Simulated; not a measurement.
# Ta3VSb2, PBE: a self-consistent calculation at fixed positions

Program: an electronic-structure code (development build), plane waves with its own PAW datasets. The cell is a crystal's, with a point defect. It was generated, and needn't be a real material.

## Input

Lengths are in Å, energies in eV and positions fractional. Keys for the starting density, mixing and convergence are left out.

```yaml
crystal:
  lattice:
    - [4.512422, 0.088909, -0.09722]
    - [-2.179214, 3.879657, -0.051848]
    - [-0.157719, -0.188184, 7.464801]
  atoms:
    - { symbol: Ta, position: [0.359601, 0.657616, 0.014887] }
    - { symbol: V, position: [0.655953, 0.330257, 0.506022] }
    - { symbol: Ta, position: [0.992732, 0.981844, 0.168977] }
    - { symbol: Ta, position: [0.982124, 0.966652, 0.66503] }
    - { symbol: Sb, position: [0.339196, 0.631512, 0.389132] }
    - { symbol: Sb, position: [0.613565, 0.352483, 0.868588] }
kpoints:
  mp_grid: { grid: [5, 5, 3], shift: [0.5, 0.0, 0.5] }
magnetization:
  spin_polarized: false
scf:
  occupations: { method: fermi_dirac }
  lower_state_search: "off"
hamiltonian:
  pseudopotentials: { kind: paw }
  xc: pbe
basis:
  ecutwfc: 420
```

## Result

- Free energy: -45673.5813 eV per cell, -7612.2636 eV per atom (its zero depends on the PAW datasets)
- Energy extrapolated to zero smearing: -45673.4741 eV per cell
- Valence electrons: 82
- k-points at the start of the run: 38
- Spin: not polarised

Electrons near each atom are the smooth valence density's integral over a sphere (radii in Å: Ta 1.40, V 1.40, Sb 1.40). The spheres may overlap, only waves up to 11 Å⁻¹ are summed, and the values aren't ionic charges.

| Atom | Electrons |
|---|---|
| Ta 1 | 11.43 |
| V 2 | 12.23 |
| Ta 3 | 11.04 |
| Ta 4 | 10.96 |
| Sb 5 | 13.29 |
| Sb 6 | 13.41 |

Long-wave Fourier components of the smooth valence density, as its integral over the cell times exp(-iG·r), in electrons:

| h k l | d, Å | Re | Im |
|---|---|---|---|
| 0 0 1 | 7.453 | -1.95 | 0.49 |
| 1 0 0 | 3.972 | -7.93 | 0.87 |
| 0 1 0 | 3.918 | -6.52 | 0.58 |
| 1 -1 0 | 3.845 | 6.22 | -2.34 |
| 0 0 2 | 3.726 | 10.5 | 3.96 |
| 1 0 -1 | 3.598 | 10.7 | -1.04 |
| 0 1 -1 | 3.541 | -9.73 | 3.21 |
| 1 -1 -1 | 3.432 | -11.2 | 0.53 |
| 1 0 1 | 3.419 | -12.3 | -4.86 |
| 1 -1 1 | 3.402 | 17.8 | 2.66 |
| 0 1 1 | 3.400 | 12.0 | 2.95 |
| 1 0 -2 | 2.805 | -16.5 | 19.8 |
| 0 1 -2 | 2.770 | -16.1 | 18.3 |
| 1 -1 -2 | 2.690 | -11.0 | 12.8 |

This state isn't known to be the ground state.
